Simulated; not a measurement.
# Li2O8P2Ni2, r2SCAN: a self-consistent calculation at fixed positions

Program: an electronic-structure code (development build), plane waves with its own PAW datasets. The cell is disordered. It was generated, and needn't be a real material.

## Input

Lengths are in Å, energies in eV and positions fractional. Keys for the starting density, mixing and convergence are left out.

```yaml
crystal:
  lattice:
    - [5.224741, -0.942992, -0.817757]
    - [0.210822, 5.87037, -0.647211]
    - [-0.209868, 0.283362, 4.525024]
  atoms:
    - { symbol: Li, position: [0.021403, 0.838139, 0.350285] }
    - { symbol: Li, position: [0.88179, 0.016997, 0.828844] }
    - { symbol: O, position: [0.672011, 0.255894, 0.087682] }
    - { symbol: O, position: [0.458532, 0.934777, 0.690916] }
    - { symbol: O, position: [0.405498, 0.575061, 0.605035] }
    - { symbol: O, position: [0.079694, 0.558975, 0.616461] }
    - { symbol: P, position: [0.590117, 0.723523, 0.019322] }
    - { symbol: P, position: [0.913306, 0.512297, 0.961238] }
    - { symbol: O, position: [0.207835, 0.338388, 0.829825] }
    - { symbol: O, position: [0.315353, 0.552471, 0.204523] }
    - { symbol: O, position: [0.459079, 0.930311, 0.306705] }
    - { symbol: O, position: [0.253899, 0.893342, 0.945879] }
    - { symbol: Ni, position: [0.088143, 0.263252, 0.336816] }
    - { symbol: Ni, position: [0.577196, 0.272084, 0.532685] }
kpoints:
  mp_grid: { grid: [4, 3, 4], shift: [0.5, 0.0, 0.0] }
magnetization:
  spin_polarized: false
scf:
  occupations: { method: fermi_dirac, width: 0.037 }
  lower_state_search: "off"
hamiltonian:
  pseudopotentials: { kind: paw }
  xc: r2scan
basis:
  ecutwfc: 500
```

## Result

- Free energy: -18138.4227 eV per cell, -1295.6016 eV per atom (its zero depends on the PAW datasets)
- Energy extrapolated to zero smearing: -18138.4017 eV per cell
- Valence electrons: 100
- k-points at the start of the run: 24
- Spin: not polarised

Electrons near each atom are the smooth valence density's integral over a sphere (radii in Å: Li 1.40, O 0.95, P 1.39, Ni 1.38). The spheres may overlap, only waves up to 11 Å⁻¹ are summed, and the values aren't ionic charges.

| Atom | Electrons |
|---|---|
| Li 1 | 2.91 |
| Li 2 | 2.91 |
| O 3 | 5.48 |
| O 4 | 5.50 |
| O 5 | 5.50 |
| O 6 | 5.55 |
| P 7 | 4.76 |
| P 8 | 4.76 |
| O 9 | 5.44 |
| O 10 | 5.52 |
| O 11 | 5.50 |
| O 12 | 5.48 |
| Ni 13 | 17.46 |
| Ni 14 | 17.31 |

Long-wave Fourier components of the smooth valence density, as its integral over the cell times exp(-iG·r), in electrons:

| h k l | d, Å | Re | Im |
|---|---|---|---|
| 0 1 0 | 5.848 | -8.17 | -23.1 |
| 1 0 0 | 5.206 | -9.97 | -15.2 |
| 0 0 1 | 4.427 | -15.9 | -4.52 |
| 1 -1 0 | 4.181 | -12.8 | 8.20 |
| 1 0 -1 | 3.801 | 9.85 | 9.57 |
| 0 1 -1 | 3.667 | 13.4 | 16.9 |
| 1 1 0 | 3.649 | -0.12 | 1.10 |
| 0 1 1 | 3.406 | -3.37 | 14.3 |
| 1 -1 -1 | 3.237 | -8.27 | 6.48 |
| 1 1 -1 | 3.139 | 9.93 | -10.5 |
| 1 0 1 | 3.062 | 4.07 | -7.80 |
| 0 2 0 | 2.924 | -15.8 | 11.9 |
| 1 -1 1 | 2.875 | 11.1 | -2.50 |
| 1 -2 0 | 2.712 | -5.34 | -3.73 |

This state isn't known to be the ground state.
